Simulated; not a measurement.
# Ti2O4, r2SCAN +U: a self-consistent calculation at fixed positions

Program: an electronic-structure code (development build), plane waves with its own PAW datasets. The cell is strained, with displaced atoms. It was generated, and needn't be a real material.

## Input

Lengths are in Å, energies in eV and positions fractional. Keys for the starting density, mixing and convergence are left out.

```yaml
crystal:
  lattice:
    - [-1.85853468, 1.84716597, 4.65895553]
    - [1.85110861, -1.86778239, 4.66419838]
    - [1.8571715, 1.8664192, -4.66715007]
  atoms:
    - { symbol: Ti, position: [0.98816665, 0.98865345, 0.97373877], spin: 1.0 }
    - { symbol: Ti, position: [0.77964533, 0.24561714, 0.51180845], spin: 1.0 }
    - { symbol: O, position: [0.18034438, 0.1753077, 0.01043949], spin: 0.0 }
    - { symbol: O, position: [0.9445232, 0.41903357, 0.51425891], spin: 0.0 }
    - { symbol: O, position: [0.57517707, 0.08061985, 0.51112884], spin: 0.0 }
    - { symbol: O, position: [0.78822132, 0.81859585, 0.96864661], spin: 0.0 }
kpoints:
  mp_grid: { grid: [5, 5, 7], shift: [0.0, 0.5, 0.5] }
magnetization:
  spin_polarized: true
scf:
  occupations: { method: fermi_dirac }
hamiltonian:
  pseudopotentials: { kind: paw }
  xc: r2scan
  hubbard:
    projectors: all-electron-ortho-atomic
    sites: [{ species: Ti, l: d, u_eff: 5.15 }]
basis:
  ecutwfc: 500
```

## Result

- Free energy: -7277.3164 eV per cell, -1212.8861 eV per atom (its zero depends on the PAW datasets)
- Energy extrapolated to zero smearing: -7277.3164 eV per cell
- Valence electrons: 48
- k-points at the start of the run: 88
- Spin: collinear, with every site's spin moment under 0.01 μB

Electrons near each atom are the smooth valence density's integral over a sphere (radii in Å: Ti 1.40, O 0.95). The spheres may overlap, only waves up to 11 Å⁻¹ are summed, and the values aren't ionic charges.

| Atom | Electrons |
|---|---|
| Ti 1 | 13.45 |
| Ti 2 | 13.54 |
| O 3 | 6.09 |
| O 4 | 6.15 |
| O 5 | 6.00 |
| O 6 | 6.03 |

Long-wave Fourier components of the smooth valence density, as its integral over the cell times exp(-iG·r), in electrons:

| h k l | d, Å | Re | Im |
|---|---|---|---|
| 1 1 -1 | 4.662 | -0.03 | 0.35 |
| 0 1 -1 | 3.455 | 12.0 | 11.7 |
| 1 0 -1 | 3.448 | 11.5 | -12.3 |
| 1 0 0 | 3.445 | 12.7 | 12.6 |
| 0 1 0 | 3.444 | 12.3 | -11.9 |
| 1 -1 0 | 2.625 | 0.12 | 2.60 |
| 0 0 1 | 2.623 | -0.13 | 2.78 |
| 1 2 -2 | 2.389 | -2.64 | 1.14 |
| 2 1 -2 | 2.384 | -0.37 | -3.10 |
| 1 2 -1 | 2.380 | -1.25 | -2.07 |
| 2 1 -1 | 2.378 | -2.70 | 1.12 |
| 2 2 -2 | 2.331 | 7.04 | -1.43 |
| 1 1 -2 | 2.290 | 3.13 | -1.48 |
| 0 2 -1 | 2.289 | 3.57 | 0.39 |

This state isn't known to be the ground state.
